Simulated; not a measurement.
# VO2Li, HSE06: a self-consistent calculation at fixed positions

Program: an electronic-structure code (development build), plane waves with its own PAW datasets. The cell is strained, with displaced atoms. It was generated, and needn't be a real material.

## Input

Lengths are in Å, energies in eV and positions fractional. Keys for the starting density, mixing and convergence are left out.

```yaml
crystal:
  lattice:
    - [2.884607, 0.099283, 0.022637]
    - [-1.356322, 2.431376, -0.062633]
    - [-1.374354, 0.674523, 4.883488]
  atoms:
    - { symbol: V, position: [0.497495, 0.517119, 0.500569], spin: 2.0 }
    - { symbol: O, position: [0.245103, 0.753599, 0.734029] }
    - { symbol: O, position: [0.765336, 0.243336, 0.272299] }
    - { symbol: Li, position: [0.002251, 0.02109, 0.00257] }
kpoints:
  mp_grid: { grid: [7, 7, 4], shift: [0, 0, 0] }
magnetization:
  spin_polarized: true
scf:
  occupations: { method: fermi_dirac }
hamiltonian:
  pseudopotentials: { kind: paw }
  xc: hse06
basis:
  ecutwfc: 420
```

## Result

- Free energy: -4255.1197 eV per cell, -1063.7799 eV per atom (its zero depends on the PAW datasets)
- Energy extrapolated to zero smearing: -4255.1197 eV per cell
- Valence electrons: 28
- k-points at the start of the run: 99
- Spin: collinear
- Total spin moment of the cell: about 2.0 μB

Electrons near each atom are the smooth valence density's integral over a sphere (radii in Å: V 1.40, O 0.95, Li 1.40). The spheres may overlap, only waves up to 11 Å⁻¹ are summed, and the values aren't ionic charges. The spin moments are the program's own, from other spheres that don't overlap.

| Atom | Electrons | Spin moment, μB |
|---|---|---|
| V 1 | 13.03 | 1.46 |
| O 2 | 5.82 | 0.03 |
| O 3 | 5.82 | 0.03 |
| Li 4 | 3.39 | 0.00 |

Long-wave Fourier components of the smooth valence density, as its integral over the cell times exp(-iG·r), in electrons:

| h k l | d, Å | Re | Im |
|---|---|---|---|
| 0 0 1 | 4.908 | -9.56 | 0.03 |
| 1 0 0 | 2.527 | -4.97 | -0.15 |
| 0 1 0 | 2.458 | -5.05 | 0.53 |
| 0 0 2 | 2.454 | 1.27 | 0.20 |
| 1 0 -1 | 2.429 | 0.95 | 0.24 |
| 1 -1 -1 | 2.371 | -4.94 | -0.64 |
| 1 -1 0 | 2.321 | 0.98 | 1.34 |
| 0 1 1 | 2.316 | 0.96 | -0.92 |
| 1 0 1 | 2.100 | 14.0 | -0.31 |
| 0 1 -1 | 2.095 | 14.0 | -0.61 |
| 1 -1 -2 | 1.988 | 13.1 | 0.94 |
| 1 0 -2 | 1.941 | -3.07 | -0.10 |
| 1 -1 1 | 1.902 | -2.76 | -0.59 |
| 0 1 2 | 1.856 | -2.68 | 0.34 |

This state isn't known to be the ground state. A hybrid can settle in a wrong state on a partly filled d or f shell, so these values are doubtful.
